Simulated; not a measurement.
# K2MoCl6Na, r2SCAN: a self-consistent calculation at fixed positions

Program: an electronic-structure code (development build), plane waves with its own PAW datasets. The cell is a known structure type with other elements put in, at an estimated volume. It was generated, and needn't be a real material.

## Input

Lengths are in Å, energies in eV and positions fractional. Keys for the starting density, mixing and convergence are left out.

```yaml
crystal:
  lattice:
    - [0.0, 5.147108, 5.147108]
    - [5.147108, 0.0, 5.147108]
    - [5.147108, 5.147108, 0.0]
  atoms:
    - { symbol: K, position: [0.75, 0.75, 0.75] }
    - { symbol: K, position: [0.25, 0.25, 0.25] }
    - { symbol: Mo, position: [0.5, 0.5, 0.5] }
    - { symbol: Cl, position: [0.26496, 0.73504, 0.73504] }
    - { symbol: Cl, position: [0.73504, 0.26496, 0.73504] }
    - { symbol: Cl, position: [0.73504, 0.26496, 0.26496] }
    - { symbol: Cl, position: [0.26496, 0.73504, 0.26496] }
    - { symbol: Cl, position: [0.73504, 0.73504, 0.26496] }
    - { symbol: Cl, position: [0.26496, 0.26496, 0.73504] }
    - { symbol: Na, position: [0.0, 0.0, 0.0] }
kpoints:
  mp_grid: { grid: [3, 3, 3], shift: [0.0, 0.0, 0.0] }
magnetization:
  spin_polarized: false
scf:
  occupations: { method: fermi_dirac, width: 0.0236 }
  lower_state_search: "off"
hamiltonian:
  pseudopotentials: { kind: paw }
  xc: r2scan
basis:
  ecutwfc: 500
```

## Result

- Free energy: -16058.5552 eV per cell, -1605.8555 eV per atom (its zero depends on the PAW datasets)
- Energy extrapolated to zero smearing: -16058.5415 eV per cell
- Valence electrons: 83
- k-points at the start of the run: 4
- Spin: not polarised

Electrons near each atom are the smooth valence density's integral over a sphere (radii in Å: K 1.40, Mo 1.40, Cl 1.28, Na 1.40). The spheres may overlap, only waves up to 11 Å⁻¹ are summed, and the values aren't ionic charges.

| Atom | Electrons |
|---|---|
| K 1 | 7.77 |
| K 2 | 7.77 |
| Mo 3 | 12.56 |
| Cl 4 | 6.27 |
| Cl 5 | 6.27 |
| Cl 6 | 6.27 |
| Cl 7 | 6.27 |
| Cl 8 | 6.27 |
| Cl 9 | 6.27 |
| Na 10 | 8.28 |

Long-wave Fourier components of the smooth valence density, as its integral over the cell times exp(-iG·r), in electrons:

| h k l | d, Å | Re | Im |
|---|---|---|---|
| 0 0 1 | 5.943 | -6.97 | 0.00 |
| 0 1 0 | 5.943 | -6.97 | 0.00 |
| 1 0 0 | 5.943 | -6.97 | 0.00 |
| 1 1 1 | 5.943 | -6.97 | 0.00 |
| 0 1 1 | 5.147 | 16.3 | 0.00 |
| 1 0 1 | 5.147 | 16.3 | 0.00 |
| 1 1 0 | 5.147 | 16.3 | 0.00 |
| 0 1 -1 | 3.640 | 19.1 | 0.00 |
| 1 0 -1 | 3.640 | 19.1 | 0.00 |
| 1 1 2 | 3.640 | 19.1 | 0.00 |
| 1 2 1 | 3.640 | 19.1 | 0.00 |
| 1 -1 0 | 3.640 | 19.1 | 0.00 |
| 2 1 1 | 3.640 | 19.1 | 0.00 |
| 0 1 2 | 3.104 | -0.49 | 0.00 |

This state isn't known to be the ground state.
